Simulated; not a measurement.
# P3Y4, r2SCAN: a self-consistent calculation at fixed positions

Program: an electronic-structure code (development build), plane waves with its own PAW datasets. The cell is a crystal's, with a point defect. It was generated, and needn't be a real material.

## Input

Lengths are in Å, energies in eV and positions fractional. Keys for the starting density, mixing and convergence are left out.

```yaml
crystal:
  lattice:
    - [-5.743246, 2.829504, 3.042182]
    - [2.738829, -2.692931, 5.682201]
    - [2.873943, 2.832112, 0.002033]
  atoms:
    - { symbol: P, position: [0.041198, 0.485067, 0.571918] }
    - { symbol: P, position: [0.523788, 0.738473, 0.241857] }
    - { symbol: P, position: [0.526939, 0.242117, 0.803918] }
    - { symbol: "Y", position: [0.263778, 0.411945, 0.086727] }
    - { symbol: "Y", position: [0.270415, 0.871173, 0.61207] }
    - { symbol: "Y", position: [0.762095, 0.107966, 0.343836] }
    - { symbol: "Y", position: [0.757972, 0.630711, 0.886322] }
kpoints:
  mp_grid: { grid: [3, 3, 5], shift: [0.5, 0.0, 0.5] }
magnetization:
  spin_polarized: true
scf:
  occupations: { method: fermi_dirac, width: 0.1108 }
hamiltonian:
  pseudopotentials: { kind: paw }
  xc: r2scan
total_charge: 1
basis:
  ecutwfc: 500
```

## Result

- Free energy: -17734.5340 eV per cell, -2533.5049 eV per atom (its zero depends on the PAW datasets)
- Energy extrapolated to zero smearing: -17734.4798 eV per cell
- Valence electrons: 58
- k-points at the start of the run: 23
- Spin: collinear
- Total spin moment of the cell: about 0.2 μB

Electrons near each atom are the smooth valence density's integral over a sphere (radii in Å: P 1.39, Y 1.40). The spheres may overlap, only waves up to 11 Å⁻¹ are summed, and the values aren't ionic charges. The spin moments are the program's own, from other spheres that don't overlap.

| Atom | Electrons | Spin moment, μB |
|---|---|---|
| P 1 | 4.73 | 0.00 |
| P 2 | 4.72 | 0.00 |
| P 3 | 4.57 | 0.00 |
| Y 4 | 9.00 | 0.00 |
| Y 5 | 8.66 | 0.01 |
| Y 6 | 8.74 | 0.01 |
| Y 7 | 8.73 | 0.01 |

Long-wave Fourier components of the smooth valence density, as its integral over the cell times exp(-iG·r), in electrons:

| h k l | d, Å | Re | Im |
|---|---|---|---|
| 0 1 0 | 6.802 | -4.96 | 2.33 |
| 1 0 0 | 6.714 | -5.09 | 0.32 |
| 1 -1 0 | 5.116 | -4.05 | 3.86 |
| 1 1 0 | 4.500 | -2.44 | 2.20 |
| 1 0 -1 | 3.876 | -5.75 | 0.50 |
| 0 0 1 | 3.852 | 0.65 | 0.79 |
| 1 -1 -1 | 3.434 | -2.17 | 0.91 |
| 0 2 0 | 3.401 | 0.96 | -0.59 |
| 0 1 -1 | 3.394 | -5.22 | 0.91 |
| 2 0 0 | 3.357 | -16.5 | 1.28 |
| 0 1 1 | 3.310 | -16.2 | -2.97 |
| 1 1 -1 | 3.305 | -15.3 | 6.07 |
| 1 -2 0 | 3.203 | -15.6 | -1.83 |
| 2 -1 0 | 3.175 | -0.58 | 3.17 |

This state isn't known to be the ground state.
